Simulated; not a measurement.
# P4Zn8, r2SCAN: a self-consistent calculation at fixed positions

Program: an electronic-structure code (development build), plane waves with its own PAW datasets. The cell is a known structure type with other elements put in, at an estimated volume. It was generated, and needn't be a real material.

## Input

Lengths are in Å, energies in eV and positions fractional. Keys for the starting density, mixing and convergence are left out.

```yaml
crystal:
  lattice:
    - [9.981993, 0.0, 0.0]
    - [0.0, 5.507992, 0.0]
    - [0.0, 0.0, 2.92202]
  atoms:
    - { symbol: P, position: [0.11, 0.395, 0.25] }
    - { symbol: P, position: [0.89, 0.605, 0.75] }
    - { symbol: P, position: [0.61, 0.105, 0.75] }
    - { symbol: P, position: [0.39, 0.895, 0.25] }
    - { symbol: Zn, position: [0.0655, 0.8295, 0.25] }
    - { symbol: Zn, position: [0.9345, 0.1705, 0.75] }
    - { symbol: Zn, position: [0.5655, 0.6705, 0.75] }
    - { symbol: Zn, position: [0.4345, 0.3295, 0.25] }
    - { symbol: Zn, position: [0.715, 0.352, 0.25] }
    - { symbol: Zn, position: [0.285, 0.648, 0.75] }
    - { symbol: Zn, position: [0.215, 0.148, 0.75] }
    - { symbol: Zn, position: [0.785, 0.852, 0.25] }
kpoints:
  mp_grid: { grid: [2, 3, 6], shift: [0.5, 0.5, 0.5] }
magnetization:
  spin_polarized: false
scf:
  occupations: { method: cold, width: 0.0872 }
  lower_state_search: "off"
hamiltonian:
  pseudopotentials: { kind: paw }
  xc: r2scan
basis:
  ecutwfc: 500
```

## Result

- Free energy: -29636.3407 eV per cell, -2469.6951 eV per atom (its zero depends on the PAW datasets)
- Energy extrapolated to zero smearing: -29636.3437 eV per cell
- Valence electrons: 116
- k-points at the start of the run: 6
- Spin: not polarised

Electrons near each atom are the smooth valence density's integral over a sphere (radii in Å: P 1.39, Zn 1.40). The spheres may overlap, only waves up to 11 Å⁻¹ are summed, and the values aren't ionic charges.

| Atom | Electrons |
|---|---|
| P 1 | 4.85 |
| P 2 | 4.85 |
| P 3 | 4.85 |
| P 4 | 4.85 |
| Zn 5 | 11.44 |
| Zn 6 | 11.44 |
| Zn 7 | 11.44 |
| Zn 8 | 11.44 |
| Zn 9 | 11.70 |
| Zn 10 | 11.70 |
| Zn 11 | 11.70 |
| Zn 12 | 11.70 |

Long-wave Fourier components of the smooth valence density, as its integral over the cell times exp(-iG·r), in electrons:

| h k l | d, Å | Re | Im |
|---|---|---|---|
| 2 0 0 | 4.991 | -6.65 | 0.00 |
| 1 1 0 | 4.822 | 15.1 | 0.00 |
| 1 -1 0 | 4.822 | 15.1 | 0.00 |
| 2 1 0 | 3.699 | 5.09 | 0.00 |
| 2 -1 0 | 3.699 | -5.09 | 0.00 |
| 3 1 0 | 2.848 | -4.42 | 0.00 |
| 3 -1 0 | 2.848 | -4.42 | 0.00 |
| 1 0 1 | 2.804 | 14.8 | 0.00 |
| 1 0 -1 | 2.804 | -14.8 | 0.00 |
| 0 2 0 | 2.754 | -25.2 | 0.00 |
| 1 2 0 | 2.655 | -15.5 | 0.00 |
| 1 -2 0 | 2.655 | 15.5 | 0.00 |
| 1 1 1 | 2.499 | 27.5 | 0.00 |
| 1 1 -1 | 2.499 | -27.5 | 0.00 |

This state isn't known to be the ground state.
